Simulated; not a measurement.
# Ru2F6, a composed functional: a self-consistent calculation at fixed positions

Program: an electronic-structure code (development build), plane waves with its own PAW datasets. The cell is a known structure type with other elements put in, at an estimated volume. It was generated, and needn't be a real material.

## Input

Lengths are in Å, energies in eV and positions fractional. Keys for the starting density, mixing and convergence are left out.

```yaml
crystal:
  lattice:
    - [4.849774, 0.0, 0.0]
    - [-2.424887, 4.200034, 0.0]
    - [-2.424887, 1.400011, 4.489478]
  atoms:
    - { symbol: Ru, position: [0.0, 0.0, 0.0] }
    - { symbol: Ru, position: [0.5, 0.5, 0.5] }
    - { symbol: F, position: [0.1092, 0.25, 0.25] }
    - { symbol: F, position: [0.75, 0.6092, 0.25] }
    - { symbol: F, position: [0.3908, 0.8908, 0.25] }
    - { symbol: F, position: [0.8908, 0.75, 0.75] }
    - { symbol: F, position: [0.25, 0.3908, 0.75] }
    - { symbol: F, position: [0.6092, 0.1092, 0.75] }
kpoints:
  mp_grid: { grid: [5, 5, 4], shift: [0.0, 0.0, 0.5] }
magnetization:
  spin_polarized: false
scf:
  occupations: { method: fermi_dirac, width: 0.0319 }
  lower_state_search: "off"
hamiltonian:
  pseudopotentials: { kind: paw }
  xc: { exchange: b88, correlation: pbe }
basis:
  ecutwfc: 420
```

## Result

- Free energy: -16644.1543 eV per cell, -2080.5193 eV per atom (its zero depends on the PAW datasets)
- Energy extrapolated to zero smearing: -16644.1386 eV per cell
- Valence electrons: 74
- k-points at the start of the run: 30
- Spin: not polarised

Electrons near each atom are the smooth valence density's integral over a sphere (radii in Å: Ru 1.40, F 0.96). The spheres may overlap, only waves up to 11 Å⁻¹ are summed, and the values aren't ionic charges.

| Atom | Electrons |
|---|---|
| Ru 1 | 16.02 |
| Ru 2 | 16.02 |
| F 3 | 6.80 |
| F 4 | 6.80 |
| F 5 | 6.80 |
| F 6 | 6.80 |
| F 7 | 6.80 |
| F 8 | 6.80 |

Long-wave Fourier components of the smooth valence density, as its integral over the cell times exp(-iG·r), in electrons:

| h k l | d, Å | Re | Im |
|---|---|---|---|
| 0 1 1 | 3.564 | 24.7 | 0.00 |
| 1 -1 0 | 3.564 | 24.7 | 0.00 |
| 1 0 -1 | 3.564 | 24.7 | 0.00 |
| 0 1 -1 | 2.627 | 14.2 | 0.00 |
| 1 0 1 | 2.627 | 14.2 | 0.00 |
| 1 -1 -2 | 2.627 | 14.2 | 0.00 |
| 1 -2 -1 | 2.425 | 1.47 | 0.00 |
| 1 1 0 | 2.425 | 1.47 | 0.00 |
| 2 -1 -1 | 2.425 | 1.47 | 0.00 |
| 0 0 2 | 2.245 | -12.7 | 0.00 |
| 1 -2 0 | 2.134 | -21.4 | 0.00 |
| 1 -2 -2 | 2.134 | 21.4 | 0.00 |
| 1 1 1 | 2.134 | -21.4 | 0.00 |
| 1 1 -1 | 2.134 | 21.4 | 0.00 |

This state isn't known to be the ground state.
